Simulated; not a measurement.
# K4As4Na2In2, PBE: a self-consistent calculation at fixed positions

Program: an electronic-structure code (development build), plane waves with its own PAW datasets. The cell is a known structure type with other elements put in, then strained and with its atoms displaced. It was generated, and needn't be a real material.

## Input

Lengths are in Å, energies in eV and positions fractional. Keys for the starting density, mixing and convergence are left out.

```yaml
crystal:
  lattice:
    - [0.136637, -0.101324, 6.770575]
    - [6.837172, 0.098624, 0.137082]
    - [3.460746, 7.556003, -3.430619]
  atoms:
    - { symbol: K, position: [0.832297, 0.377577, 0.642727] }
    - { symbol: K, position: [0.183742, 0.566971, 0.357449] }
    - { symbol: K, position: [0.712343, 0.075439, 0.386326] }
    - { symbol: K, position: [0.29864, 0.943694, 0.6313] }
    - { symbol: As, position: [0.602056, 0.615769, 0.20027] }
    - { symbol: As, position: [0.391401, 0.381405, 0.80283] }
    - { symbol: As, position: [0.913127, 0.825102, 0.800037] }
    - { symbol: As, position: [0.096297, 0.147073, 0.224835] }
    - { symbol: Na, position: [0.242267, 0.030875, 0.978043] }
    - { symbol: Na, position: [0.747142, 0.008113, 0.040267] }
    - { symbol: In, position: [0.741256, 0.486921, 0.007998] }
    - { symbol: In, position: [0.200127, 0.498665, 0.975529] }
kpoints:
  mp_grid: { grid: [3, 3, 3], shift: [0.0, 0.5, 0.0] }
magnetization:
  spin_polarized: false
scf:
  occupations: { method: fermi_dirac }
  lower_state_search: "off"
hamiltonian:
  pseudopotentials: { kind: paw }
  xc: pbe
basis:
  ecutwfc: 420
```

## Result

- Free energy: -39748.9448 eV per cell, -3312.4121 eV per atom (its zero depends on the PAW datasets)
- Energy extrapolated to zero smearing: -39748.9439 eV per cell
- Valence electrons: 140
- k-points at the start of the run: 14
- Spin: not polarised

Electrons near each atom are the smooth valence density's integral over a sphere (radii in Å: K 1.40, As 1.40, Na 1.40, In 1.40). The spheres may overlap, only waves up to 11 Å⁻¹ are summed, and the values aren't ionic charges.

| Atom | Electrons |
|---|---|
| K 1 | 7.85 |
| K 2 | 7.84 |
| K 3 | 7.87 |
| K 4 | 7.86 |
| As 5 | 14.01 |
| As 6 | 14.08 |
| As 7 | 14.13 |
| As 8 | 14.03 |
| Na 9 | 8.36 |
| Na 10 | 8.37 |
| In 11 | 11.46 |
| In 12 | 11.53 |

Long-wave Fourier components of the smooth valence density, as the integral over the cell of the density times exp(-iG·r), in electrons:

| h k l | d, Å | Re | Im |
|---|---|---|---|
| 0 0 1 | 7.451 | 33.9 | 0.21 |
| 0 1 1 | 6.282 | -14.3 | -1.10 |
| 1 0 -1 | 6.233 | -6.24 | -0.37 |
| 0 1 0 | 6.140 | -10.4 | -4.82 |
| 1 0 0 | 6.088 | 7.13 | -0.79 |
| 1 1 0 | 4.908 | 4.98 | -0.20 |
| 1 -1 -1 | 4.711 | -0.66 | -0.73 |
| 1 1 -1 | 4.100 | 22.8 | 3.31 |
| 1 1 1 | 4.097 | -30.2 | -1.31 |
| 0 1 2 | 4.076 | -0.14 | -6.60 |
| 1 0 -2 | 4.064 | -12.5 | -0.64 |
| 1 -1 -2 | 4.061 | -30.3 | -3.26 |
| 0 1 -1 | 3.961 | -5.95 | 2.64 |
| 1 0 1 | 3.946 | 5.73 | 1.47 |

This state isn't known to be the ground state.
